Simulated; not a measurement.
# As2Rh2La2, PBE0: a self-consistent calculation at fixed positions

Program: an electronic-structure code (development build), plane waves with its own PAW datasets. The cell is strained, with displaced atoms. It was generated, and needn't be a real material.

## Input

Lengths are in Å, energies in eV and positions fractional. Keys for the starting density, mixing and convergence are left out.

```yaml
crystal:
  lattice:
    - [0.035303, 4.28143, 0.124893]
    - [4.23089, 0.035303, -0.009971]
    - [2.150899, 1.935397, -7.38546]
  atoms:
    - { symbol: As, position: [0.0747, 0.97801, 0.981286] }
    - { symbol: As, position: [0.786289, 0.218459, 0.459508] }
    - { symbol: Rh, position: [0.19731, 0.173066, 0.669934] }
    - { symbol: Rh, position: [0.913899, 0.437633, 0.161953] }
    - { symbol: La, position: [0.671703, 0.578013, 0.828627] }
    - { symbol: La, position: [0.299914, 0.831875, 0.326068] }
kpoints:
  mp_grid: { grid: [3, 3, 1], shift: [0, 0, 0] }
magnetization:
  spin_polarized: false
scf:
  occupations: { method: fermi_dirac }
hamiltonian:
  pseudopotentials: { kind: paw }
  xc: pbe0
basis:
  ecutwfc: 420
```

## Result

The hybrid ran on the mesh above. Its free energy and density were then corrected to a 4×5×3 mesh, by adding the change that a PBE run showed between the two meshes.

- Free energy: -35036.6205 eV per cell, -5839.4367 eV per atom (its zero depends on the PAW datasets)
- Valence electrons: 86
- k-points at the start of the run: 5
- Spin: not polarised

Electrons near each atom are the smooth valence density's integral over a sphere (radii in Å: As 1.40, Rh 1.40, La 1.40). The spheres may overlap, only waves up to 11 Å⁻¹ are summed, and the values aren't ionic charges.

| Atom | Electrons |
|---|---|
| As 1 | 14.46 |
| As 2 | 14.41 |
| Rh 3 | 16.42 |
| Rh 4 | 16.63 |
| La 5 | 8.15 |
| La 6 | 8.17 |

Long-wave Fourier components of the smooth valence density, as its integral over the cell times exp(-iG·r), in electrons:

| h k l | d, Å | Re | Im |
|---|---|---|---|
| 0 0 1 | 7.433 | 1.15 | -1.55 |
| 1 0 0 | 4.175 | 24.4 | 0.11 |
| 0 1 1 | 4.075 | 1.23 | 24.0 |
| 0 1 0 | 4.063 | 5.77 | -18.6 |
| 1 0 1 | 4.046 | 21.8 | -7.97 |
| 0 0 2 | 3.717 | 2.53 | -4.67 |
| 1 0 -1 | 3.336 | -0.21 | 2.88 |
| 0 1 2 | 3.226 | 2.09 | 3.31 |
| 0 1 -1 | 3.209 | -6.57 | 4.24 |
| 1 0 2 | 3.146 | -0.89 | -3.48 |
| 1 1 1 | 3.033 | -0.63 | -9.18 |
| 1 -1 0 | 2.982 | -1.47 | -7.76 |
| 1 1 0 | 2.846 | 8.13 | -25.5 |
| 1 -1 -1 | 2.812 | 6.38 | -36.1 |

This state isn't known to be the ground state.
